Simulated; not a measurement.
# CrF6Rb2K, r2SCAN: a self-consistent calculation at fixed positions

Program: an electronic-structure code (development build), plane waves with its own PAW datasets. The cell is a known structure type with other elements put in, at an estimated volume. It was generated, and needn't be a real material.

## Input

Lengths are in Å, energies in eV and positions fractional. Keys for the starting density, mixing and convergence are left out.

```yaml
crystal:
  lattice:
    - [0.0, 4.41407897, 4.41407897]
    - [4.41407897, 0.0, 4.41407897]
    - [4.41407897, 4.41407897, 0.0]
  atoms:
    - { symbol: Cr, position: [0.0, 0.0, 0.0] }
    - { symbol: F, position: [0.7843, 0.2157, 0.2157] }
    - { symbol: F, position: [0.2157, 0.7843, 0.2157] }
    - { symbol: F, position: [0.2157, 0.7843, 0.7843] }
    - { symbol: F, position: [0.7843, 0.2157, 0.7843] }
    - { symbol: F, position: [0.2157, 0.2157, 0.7843] }
    - { symbol: F, position: [0.7843, 0.7843, 0.2157] }
    - { symbol: Rb, position: [0.25, 0.25, 0.25] }
    - { symbol: Rb, position: [0.75, 0.75, 0.75] }
    - { symbol: K, position: [0.5, 0.5, 0.5] }
kpoints:
  mp_grid: { grid: [4, 4, 4], shift: [0.0, 0.0, 0.0] }
magnetization:
  spin_polarized: false
scf:
  occupations: { method: fermi_dirac }
  lower_state_search: "off"
hamiltonian:
  pseudopotentials: { kind: paw }
  xc: r2scan
basis:
  ecutwfc: 500
```

## Result

- Free energy: -16350.8273 eV per cell, -1635.0827 eV per atom (its zero depends on the PAW datasets)
- Energy extrapolated to zero smearing: -16350.6218 eV per cell
- Valence electrons: 83
- k-points at the start of the run: 8
- Spin: not polarised

Electrons near each atom are the smooth valence density's integral over a sphere (radii in Å: Cr 1.40, F 0.96, Rb 1.40, K 1.40). The spheres may overlap, only waves up to 11 Å⁻¹ are summed, and the values aren't ionic charges.

| Atom | Electrons |
|---|---|
| Cr 1 | 14.42 |
| F 2 | 6.75 |
| F 3 | 6.75 |
| F 4 | 6.75 |
| F 5 | 6.75 |
| F 6 | 6.75 |
| F 7 | 6.75 |
| Rb 8 | 7.44 |
| Rb 9 | 7.44 |
| K 10 | 7.93 |

Long-wave Fourier components of the smooth valence density, as its integral over the cell times exp(-iG·r), in electrons:

| h k l | d, Å | Re | Im |
|---|---|---|---|
| 0 0 1 | 5.097 | 13.0 | 0.00 |
| 0 1 0 | 5.097 | 13.0 | 0.00 |
| 1 0 0 | 5.097 | 13.0 | 0.00 |
| 1 1 1 | 5.097 | 13.0 | 0.00 |
| 0 1 1 | 4.414 | 19.7 | 0.00 |
| 1 0 1 | 4.414 | 19.7 | 0.00 |
| 1 1 0 | 4.414 | 19.7 | 0.00 |
| 0 1 -1 | 3.121 | 14.2 | 0.00 |
| 1 0 -1 | 3.121 | 14.2 | 0.00 |
| 1 1 2 | 3.121 | 14.2 | 0.00 |
| 1 2 1 | 3.121 | 14.2 | 0.00 |
| 1 -1 0 | 3.121 | 14.2 | 0.00 |
| 2 1 1 | 3.121 | 14.2 | 0.00 |
| 1 2 2 | 2.662 | 2.19 | 0.00 |

This state isn't known to be the ground state.
